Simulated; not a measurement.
# VF3K, PBE +U: a self-consistent calculation at fixed positions

Program: an electronic-structure code (development build), plane waves with its own PAW datasets. The cell is a known structure type with other elements put in, at an estimated volume. It was generated, and needn't be a real material.

## Input

Lengths are in Å, energies in eV and positions fractional. Keys for the starting density, mixing and convergence are left out.

```yaml
crystal:
  lattice:
    - [4.26665878, 0.0, 0.0]
    - [0.0, 4.26665878, 0.0]
    - [0.0, 0.0, 4.26665878]
  atoms:
    - { symbol: V, position: [0.0, 0.0, 0.0], spin: 3.0 }
    - { symbol: F, position: [0.5, 0.0, 0.0] }
    - { symbol: F, position: [0.0, 0.5, 0.0] }
    - { symbol: F, position: [0.0, 0.0, 0.5] }
    - { symbol: K, position: [0.5, 0.5, 0.5] }
kpoints:
  mp_grid: { grid: [4, 4, 4], shift: [0.0, 0.0, 0.0] }
magnetization:
  spin_polarized: true
scf:
  occupations: { method: fermi_dirac, width: 0.0409 }
hamiltonian:
  pseudopotentials: { kind: paw }
  xc: pbe
  hubbard:
    projectors: all-electron-ortho-atomic
    sites: [{ species: V, l: d, u_eff: 5.71 }]
basis:
  ecutwfc: 420
```

## Result

- Free energy: -6878.7744 eV per cell, -1375.7549 eV per atom (its zero depends on the PAW datasets)
- Energy extrapolated to zero smearing: -6878.7744 eV per cell
- Valence electrons: 43
- k-points at the start of the run: 10
- Spin: collinear
- Total spin moment of the cell: about 3.0 μB

Electrons near each atom are the smooth valence density's integral over a sphere (radii in Å: V 1.40, F 0.96, K 1.40). The spheres may overlap, only waves up to 11 Å⁻¹ are summed, and the values aren't ionic charges. The spin moments are the program's own, from other spheres that don't overlap.

| Atom | Electrons | Spin moment, μB |
|---|---|---|
| V 1 | 11.98 | 2.32 |
| F 2 | 6.73 | 0.01 |
| F 3 | 6.73 | 0.01 |
| F 4 | 6.73 | 0.01 |
| K 5 | 7.80 | 0.00 |

Eigenvalues of the Hubbard occupation matrices (spin up; spin down):

- V 1 3d: 0.09 0.09 1.00 1.00 1.00; 0.03 0.03 0.03 0.08 0.08

Long-wave Fourier components of the smooth valence density, as its integral over the cell times exp(-iG·r), in electrons:

| h k l | d, Å | Re | Im |
|---|---|---|---|
| 0 0 1 | 4.267 | 9.88 | 0.00 |
| 0 1 0 | 4.267 | 9.88 | 0.00 |
| 1 0 0 | 4.267 | 9.88 | 0.00 |
| 0 1 1 | 3.017 | 7.88 | 0.00 |
| 0 1 -1 | 3.017 | 7.88 | 0.00 |
| 1 0 1 | 3.017 | 7.88 | 0.00 |
| 1 0 -1 | 3.017 | 7.88 | 0.00 |
| 1 1 0 | 3.017 | 7.88 | 0.00 |
| 1 -1 0 | 3.017 | 7.88 | 0.00 |
| 1 1 1 | 2.463 | -11.5 | 0.00 |
| 1 1 -1 | 2.463 | -11.5 | 0.00 |
| 1 -1 1 | 2.463 | -11.5 | 0.00 |
| 1 -1 -1 | 2.463 | -11.5 | 0.00 |
| 0 0 2 | 2.133 | 22.4 | 0.00 |

This state isn't known to be the ground state.
